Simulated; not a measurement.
# Ba2CaOsO6, HSE06: a self-consistent calculation at fixed positions

Program: an electronic-structure code (development build), plane waves with its own PAW datasets. The cell is strained, with displaced atoms. It was generated, and needn't be a real material.

## Input

Lengths are in Å, energies in eV and positions fractional. Keys for the starting density, mixing and convergence are left out.

```yaml
crystal:
  lattice:
    - [-0.033973, 4.081124, 4.318023]
    - [4.054838, -0.001505, 4.285556]
    - [4.09278, 4.086598, -0.039447]
  atoms:
    - { symbol: Ba, position: [0.247474, 0.224392, 0.275878] }
    - { symbol: Ba, position: [0.752319, 0.74809, 0.73141] }
    - { symbol: Ca, position: [0.516656, 0.488877, 0.518547] }
    - { symbol: Os, position: [0.992171, 0.974949, 0.009023] }
    - { symbol: O, position: [0.759343, 0.213764, 0.231809] }
    - { symbol: O, position: [0.222505, 0.774857, 0.209433] }
    - { symbol: O, position: [0.229992, 0.748749, 0.757613] }
    - { symbol: O, position: [0.770894, 0.233425, 0.740928] }
    - { symbol: O, position: [0.264158, 0.206494, 0.760268] }
    - { symbol: O, position: [0.703375, 0.778989, 0.213955] }
kpoints:
  mp_grid: { grid: [2, 2, 2], shift: [0, 0, 0] }
magnetization:
  spin_polarized: false
scf:
  occupations: { method: fermi_dirac, width: 0.0318 }
hamiltonian:
  pseudopotentials: { kind: paw }
  xc: hse06
basis:
  ecutwfc: 420
```

## Result

The hybrid ran on the mesh above. Its free energy and density were then corrected to a 4×4×4 mesh, by adding the change that a PBE run showed between the two meshes.

- Free energy: -28520.5671 eV per cell, -2852.0567 eV per atom (its zero depends on the PAW datasets)
- Valence electrons: 82
- k-points at the start of the run: 8
- Spin: not polarised

Electrons near each atom are the smooth valence density's integral over a sphere (radii in Å: Ba 1.40, Ca 1.40, Os 1.40, O 0.95). The spheres may overlap, only waves up to 11 Å⁻¹ are summed, and the values aren't ionic charges.

| Atom | Electrons |
|---|---|
| Ba 1 | 7.37 |
| Ba 2 | 7.36 |
| Ca 3 | 9.21 |
| Os 4 | 15.56 |
| O 5 | 5.75 |
| O 6 | 5.79 |
| O 7 | 5.76 |
| O 8 | 5.76 |
| O 9 | 5.63 |
| O 10 | 5.68 |

Long-wave Fourier components of the smooth valence density, as its integral over the cell times exp(-iG·r), in electrons:

| h k l | d, Å | Re | Im |
|---|---|---|---|
| 0 0 1 | 4.836 | 6.41 | 0.72 |
| 1 0 0 | 4.828 | 5.36 | 1.29 |
| 0 1 0 | 4.779 | 10.4 | 1.53 |
| 1 1 1 | 4.777 | 6.28 | 3.22 |
| 1 1 0 | 4.321 | 17.8 | 1.10 |
| 0 1 1 | 4.090 | 18.0 | 1.25 |
| 1 0 1 | 4.085 | 18.0 | -0.64 |
| 1 0 -1 | 2.996 | 12.0 | -0.28 |
| 0 1 -1 | 2.971 | 12.5 | 6.28 |
| 2 1 1 | 2.966 | 12.9 | -1.60 |
| 1 2 1 | 2.946 | 12.1 | -0.83 |
| 1 1 2 | 2.892 | 11.5 | -2.29 |
| 1 -1 0 | 2.889 | 11.0 | -1.63 |
| 1 1 -1 | 2.592 | 2.94 | 1.48 |

This state isn't known to be the ground state.
